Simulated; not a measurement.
# Ba2Sb2Ag2, a composed functional: a self-consistent calculation at fixed positions

Program: an electronic-structure code (development build), plane waves with its own PAW datasets. The cell is a known structure type with other elements put in, at an estimated volume. It was generated, and needn't be a real material.

## Input

Lengths are in Å, energies in eV and positions fractional. Keys for the starting density, mixing and convergence are left out.

```yaml
crystal:
  lattice:
    - [2.344894, 4.061476, 0.0]
    - [-2.344894, 4.061476, 0.0]
    - [0.0, 0.0, 9.208509]
  atoms:
    - { symbol: Ba, position: [0.0, 0.0, 0.0] }
    - { symbol: Ba, position: [0.0, 0.0, 0.5] }
    - { symbol: Sb, position: [0.3333, 0.3334, 0.25] }
    - { symbol: Sb, position: [0.6666, 0.6667, 0.75] }
    - { symbol: Ag, position: [0.3333, 0.3334, 0.75] }
    - { symbol: Ag, position: [0.6666, 0.6667, 0.25] }
kpoints:
  mp_grid: { grid: [3, 3, 1], shift: [0, 0, 0] }
magnetization:
  spin_polarized: false
scf:
  occupations: { method: fermi_dirac }
hamiltonian:
  pseudopotentials: { kind: paw }
  xc:
    exchange: pbe
    correlation: pbe
    exx: { coeff: 0.12, omega: 0.328 }
basis:
  ecutwfc: 420
```

## Result

The hybrid ran on the mesh above. Its free energy and density were then corrected to a 5×5×2 mesh, by adding the change that a PBE run showed between the two meshes.

- Free energy: -40065.6223 eV per cell, -6677.6037 eV per atom (its zero depends on the PAW datasets)
- Valence electrons: 88
- k-points at the start of the run: 4
- Spin: not polarised

Electrons near each atom are the smooth valence density's integral over a sphere (radii in Å: Ba 1.40, Sb 1.40, Ag 1.40). The spheres may overlap, only waves up to 11 Å⁻¹ are summed, and the values aren't ionic charges.

| Atom | Electrons |
|---|---|
| Ba 1 | 7.37 |
| Ba 2 | 7.37 |
| Sb 3 | 13.28 |
| Sb 4 | 13.28 |
| Ag 5 | 18.19 |
| Ag 6 | 18.19 |

Long-wave Fourier components of the smooth valence density, as its integral over the cell times exp(-iG·r), in electrons:

| h k l | d, Å | Re | Im |
|---|---|---|---|
| 0 0 2 | 4.604 | -43.1 | 0.00 |
| 1 1 0 | 4.061 | -15.5 | 0.00 |
| 0 1 0 | 4.061 | -15.6 | 0.01 |
| 1 0 0 | 4.061 | -15.6 | -0.01 |
| 1 1 1 | 3.716 | -6.80 | 0.00 |
| 1 1 -1 | 3.716 | 6.80 | 0.00 |
| 0 1 1 | 3.716 | 6.79 | 0.00 |
| 0 1 -1 | 3.716 | -6.79 | 0.00 |
| 1 0 1 | 3.716 | 6.79 | 0.00 |
| 1 0 -1 | 3.716 | -6.79 | 0.00 |
| 1 1 2 | 3.046 | 28.8 | 0.00 |
| 1 1 -2 | 3.046 | 28.8 | 0.00 |
| 0 1 2 | 3.046 | 28.8 | -0.01 |
| 0 1 -2 | 3.046 | 28.8 | -0.01 |

This state isn't known to be the ground state.
